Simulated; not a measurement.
# NbS2Rb, PBE with spin-orbit coupling: a self-consistent calculation at fixed positions

Program: an electronic-structure code (development build), plane waves with its own PAW datasets. The cell is a known structure type with other elements put in, then strained and with its atoms displaced. It was generated, and needn't be a real material.

## Input

Lengths are in Å, energies in eV and positions fractional. Keys for the starting density, mixing and convergence are left out.

```yaml
crystal:
  lattice:
    - [4.069294, 0.053972, -0.077726]
    - [-1.987906, 3.601258, 0.07367]
    - [-2.157355, 1.253937, 7.449987]
  atoms:
    - { symbol: Nb, position: [0.49541, 0.495708, 0.510252], spin: 1, spin_axis: [-0.27459, 0.1596, 0.94823] }
    - { symbol: S, position: [0.236906, 0.763143, 0.694371] }
    - { symbol: S, position: [0.768103, 0.244358, 0.293031] }
    - { symbol: Rb, position: [0.995221, 0.009168, 0.003199] }
kpoints:
  mp_grid: { grid: [5, 5, 3], shift: [0.5, 0.0, 0.5] }
magnetization:
  noncollinear: true
  spin_orbit: true
scf:
  occupations: { method: fermi_dirac }
hamiltonian:
  pseudopotentials: { kind: paw_fr }
  xc: pbe
basis:
  ecutwfc: 420
```

## Result

- Free energy: -9628.1830 eV per cell, -2407.0458 eV per atom (its zero depends on the PAW datasets)
- Energy extrapolated to zero smearing: -9628.1323 eV per cell
- Valence electrons: 34
- k-points at the start of the run: 75
- Spin: spinor wavefunctions
- Total spin moment of the cell: about (0.1, -0.1, -2.0) μB

Electrons near each atom are the smooth valence density's integral over a sphere (radii in Å: Nb 1.40, S 1.32, Rb 1.40). The spheres may overlap, only waves up to 11 Å⁻¹ are summed, and the values aren't ionic charges. The spin moments are the program's own, under a smooth weight round each atom that overlaps its neighbours', so an atom can show some of a neighbour's spin and they needn't add up to the total.

| Atom | Electrons | Spin moment (x, y, z), μB |
|---|---|---|
| Nb 1 | 10.86 | 0.05, -0.08, -1.24 |
| S 2 | 5.28 | 0.00, 0.00, 0.00 |
| S 3 | 5.23 | 0.00, 0.00, 0.01 |
| Rb 4 | 7.49 | 0.00, 0.00, 0.00 |

Long-wave Fourier components of the smooth valence density, as its integral over the cell times exp(-iG·r), in electrons:

| h k l | d, Å | Re | Im |
|---|---|---|---|
| 0 0 1 | 7.394 | -6.97 | 0.42 |
| 0 0 2 | 3.697 | 7.41 | -1.71 |
| 0 1 0 | 3.568 | -2.42 | -0.52 |
| 1 0 0 | 3.529 | -2.14 | -0.08 |
| 1 -1 -1 | 3.487 | -1.77 | -0.02 |
| 0 1 1 | 3.468 | 6.21 | -0.78 |
| 1 0 -1 | 3.438 | 6.12 | 1.33 |
| 1 -1 0 | 3.304 | 5.97 | 0.38 |
| 1 -1 -2 | 3.023 | 15.7 | 1.08 |
| 0 1 -1 | 3.008 | 15.8 | 0.14 |
| 1 0 1 | 2.980 | 15.6 | -0.08 |
| 0 1 2 | 2.836 | 0.08 | 0.42 |
| 1 0 -2 | 2.823 | -0.05 | -0.96 |
| 1 -1 1 | 2.696 | -0.46 | 0.70 |

This state isn't known to be the ground state.
